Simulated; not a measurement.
# O5FSr2CuTe, r2SCAN: a self-consistent calculation at fixed positions

Program: an electronic-structure code (development build), plane waves with its own PAW datasets. The cell is a crystal's, with a point defect. It was generated, and needn't be a real material.

## Input

Lengths are in Å, energies in eV and positions fractional. Keys for the starting density, mixing and convergence are left out.

```yaml
crystal:
  lattice:
    - [-0.049684, 5.315224, -0.050476]
    - [5.294402, -0.049684, 0.020221]
    - [2.606597, 2.672115, -4.173251]
  atoms:
    - { symbol: O, position: [0.189852, 0.325095, 0.01441] }
    - { symbol: O, position: [0.285825, 0.800095, 0.028727] }
    - { symbol: O, position: [0.820605, 0.695832, 0.982774] }
    - { symbol: O, position: [0.73936, 0.249279, 0.943022] }
    - { symbol: O, position: [0.292947, 0.292035, 0.406049] }
    - { symbol: F, position: [0.684045, 0.755942, 0.549796] }
    - { symbol: Sr, position: [0.716839, 0.280708, 0.516576] }
    - { symbol: Sr, position: [0.207324, 0.754788, 0.540793] }
    - { symbol: Cu, position: [0.989721, 0.983027, 0.00816] }
    - { symbol: Te, position: [0.506549, 0.491935, 0.01137] }
kpoints:
  mp_grid: { grid: [4, 4, 4], shift: [0.0, 0.0, 0.5] }
magnetization:
  spin_polarized: false
scf:
  occupations: { method: fermi_dirac, width: 0.0973 }
  lower_state_search: "off"
hamiltonian:
  pseudopotentials: { kind: paw }
  xc: r2scan
total_charge: -2
basis:
  ecutwfc: 500
```

## Result

- Free energy: -24359.0272 eV per cell, -2435.9027 eV per atom (its zero depends on the PAW datasets)
- Energy extrapolated to zero smearing: -24358.9847 eV per cell
- Valence electrons: 94
- k-points at the start of the run: 32
- Spin: not polarised

Electrons near each atom are the smooth valence density's integral over a sphere (radii in Å: O 0.95, F 0.96, Sr 1.40, Cu 1.40, Te 1.40). The spheres may overlap, only waves up to 11 Å⁻¹ are summed, and the values aren't ionic charges.

| Atom | Electrons |
|---|---|
| O 1 | 5.92 |
| O 2 | 5.86 |
| O 3 | 6.01 |
| O 4 | 5.96 |
| O 5 | 6.12 |
| F 6 | 6.91 |
| Sr 7 | 8.31 |
| Sr 8 | 8.37 |
| Cu 9 | 19.57 |
| Te 10 | 16.73 |

Long-wave Fourier components of the smooth valence density, as its integral over the cell times exp(-iG·r), in electrons:

| h k l | d, Å | Re | Im |
|---|---|---|---|
| 1 0 1 | 4.516 | 3.27 | 0.26 |
| 0 1 0 | 4.480 | -0.19 | 2.47 |
| 0 1 1 | 4.451 | 0.17 | 0.35 |
| 1 0 0 | 4.440 | 3.89 | 2.18 |
| 0 0 1 | 4.157 | 26.0 | 0.66 |
| 1 -1 0 | 3.786 | 23.1 | -3.67 |
| 1 1 1 | 3.716 | 24.3 | 2.15 |
| 1 -1 1 | 2.825 | 20.7 | -5.49 |
| 1 1 2 | 2.782 | 19.6 | -3.06 |
| 1 -1 -1 | 2.773 | 19.6 | 3.21 |
| 1 1 0 | 2.760 | 21.5 | 2.64 |
| 2 0 1 | 2.657 | 24.9 | 5.69 |
| 0 2 1 | 2.647 | 26.3 | -0.12 |
| 1 0 2 | 2.477 | 5.54 | 2.66 |

This state isn't known to be the ground state.
